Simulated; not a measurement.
# BaGe2H, a composed functional: a self-consistent calculation at fixed positions

Program: an electronic-structure code (development build), plane waves with its own PAW datasets. The cell is a known structure type with other elements put in, then strained and with its atoms displaced. It was generated, and needn't be a real material.

## Input

Lengths are in Å, energies in eV and positions fractional. Keys for the starting density, mixing and convergence are left out.

```yaml
crystal:
  lattice:
    - [4.443354, -0.011917, -0.00467]
    - [-2.231998, 3.854473, 0.017656]
    - [-0.005427, 0.020558, 5.189372]
  atoms:
    - { symbol: Ba, position: [0.021784, 0.038155, 0.972419] }
    - { symbol: Ge, position: [0.669582, 0.3187, 0.540065] }
    - { symbol: H, position: [0.69693, 0.339264, 0.863123] }
    - { symbol: Ge, position: [0.279641, 0.624619, 0.441531] }
kpoints:
  mp_grid: { grid: [3, 3, 2], shift: [0, 0, 0] }
magnetization:
  spin_polarized: false
scf:
  occupations: { method: gaussian, width: 0.1358 }
hamiltonian:
  pseudopotentials: { kind: paw }
  xc:
    exchange: hjs_pbesol
    correlation: pbesol
    exx: { coeff: 0.184, omega: 0.216 }
basis:
  ecutwfc: 420
```

## Result

The hybrid ran on the mesh above. Its free energy and density were then corrected to a 5×5×4 mesh, by adding the change that a PBEsol run showed between the two meshes.

- Free energy: -14425.8034 eV per cell, -3606.4509 eV per atom (its zero depends on the PAW datasets)
- Valence electrons: 39
- k-points at the start of the run: 10
- Spin: not polarised

Electrons near each atom are the smooth valence density's integral over a sphere (radii in Å: Ba 1.40, Ge 1.40, H 0.66). The spheres may overlap, only waves up to 11 Å⁻¹ are summed, and the values aren't ionic charges.

| Atom | Electrons |
|---|---|
| Ba 1 | 7.36 |
| Ge 2 | 13.02 |
| H 3 | 0.68 |
| Ge 4 | 12.91 |

Long-wave Fourier components of the smooth valence density, as its integral over the cell times exp(-iG·r), in electrons:

| h k l | d, Å | Re | Im |
|---|---|---|---|
| 0 0 1 | 5.189 | -16.0 | 0.45 |
| 1 -1 0 | 3.857 | -8.28 | 0.21 |
| 0 1 0 | 3.848 | -8.01 | -4.00 |
| 1 0 0 | 3.839 | -2.67 | -1.19 |
| 1 -1 -1 | 3.104 | 8.77 | -0.76 |
| 0 1 1 | 3.103 | 19.1 | 2.78 |
| 1 0 1 | 3.090 | 3.59 | 0.57 |
| 1 -1 1 | 3.087 | 19.2 | 0.91 |
| 1 0 -1 | 3.083 | 15.6 | 0.70 |
| 0 1 -1 | 3.079 | 8.28 | -0.88 |
| 0 0 2 | 2.595 | 16.4 | 3.06 |
| 1 -2 0 | 2.227 | 17.5 | -2.64 |
| 2 -1 0 | 2.222 | 17.2 | 1.92 |
| 1 1 0 | 2.217 | 16.3 | 4.38 |

This state isn't known to be the ground state.
